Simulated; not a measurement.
# WAu2Si2, PBE: a self-consistent calculation at fixed positions

Program: an electronic-structure code (development build), plane waves with its own PAW datasets. The cell is a known structure type with other elements put in, at an estimated volume. It was generated, and needn't be a real material.

## Input

Lengths are in Å, energies in eV and positions fractional. Keys for the starting density, mixing and convergence are left out.

```yaml
crystal:
  lattice:
    - [0.0, 4.209644, 0.0]
    - [4.209644, 0.0, 0.0]
    - [2.104822, 2.104822, -4.86057]
  atoms:
    - { symbol: W, position: [0.0, 0.0, 0.0] }
    - { symbol: Au, position: [0.75, 0.25, 0.5] }
    - { symbol: Au, position: [0.25, 0.75, 0.5] }
    - { symbol: Si, position: [0.379, 0.379, 0.242] }
    - { symbol: Si, position: [0.621, 0.621, 0.758] }
kpoints:
  mp_grid: { grid: [5, 5, 4], shift: [0.5, 0.5, 0.5] }
magnetization:
  spin_polarized: false
scf:
  occupations: { method: fermi_dirac }
  lower_state_search: "off"
hamiltonian:
  pseudopotentials: { kind: paw }
  xc: pbe
basis:
  ecutwfc: 420
```

## Result

- Free energy: -37950.9704 eV per cell, -7590.1941 eV per atom (its zero depends on the PAW datasets)
- Energy extrapolated to zero smearing: -37950.8890 eV per cell
- Valence electrons: 60
- k-points at the start of the run: 30
- Spin: not polarised

Electrons near each atom are the smooth valence density's integral over a sphere (radii in Å: W 1.40, Au 1.40, Si 1.40). The spheres may overlap, only waves up to 11 Å⁻¹ are summed, and the values aren't ionic charges.

| Atom | Electrons |
|---|---|
| W 1 | 11.93 |
| Au 2 | 18.16 |
| Au 3 | 18.16 |
| Si 4 | 3.73 |
| Si 5 | 3.73 |

Long-wave Fourier components of the smooth valence density, as its integral over the cell times exp(-iG·r), in electrons:

| h k l | d, Å | Re | Im |
|---|---|---|---|
| 0 0 1 | 4.861 | -20.1 | 0.00 |
| 0 1 0 | 3.863 | 6.56 | 0.00 |
| 0 1 1 | 3.863 | 6.56 | 0.00 |
| 1 0 0 | 3.863 | 6.56 | 0.00 |
| 1 0 1 | 3.863 | 6.56 | 0.00 |
| 1 1 1 | 2.977 | -14.0 | 0.00 |
| 1 -1 0 | 2.977 | -14.0 | 0.00 |
| 0 1 2 | 2.568 | 6.65 | 0.00 |
| 0 1 -1 | 2.568 | 6.65 | 0.00 |
| 1 0 2 | 2.568 | 6.65 | 0.00 |
| 1 0 -1 | 2.568 | 6.65 | 0.00 |
| 1 1 0 | 2.538 | 25.6 | 0.00 |
| 1 1 2 | 2.538 | 25.6 | 0.00 |
| 1 -1 1 | 2.538 | 25.6 | 0.00 |

This state isn't known to be the ground state.
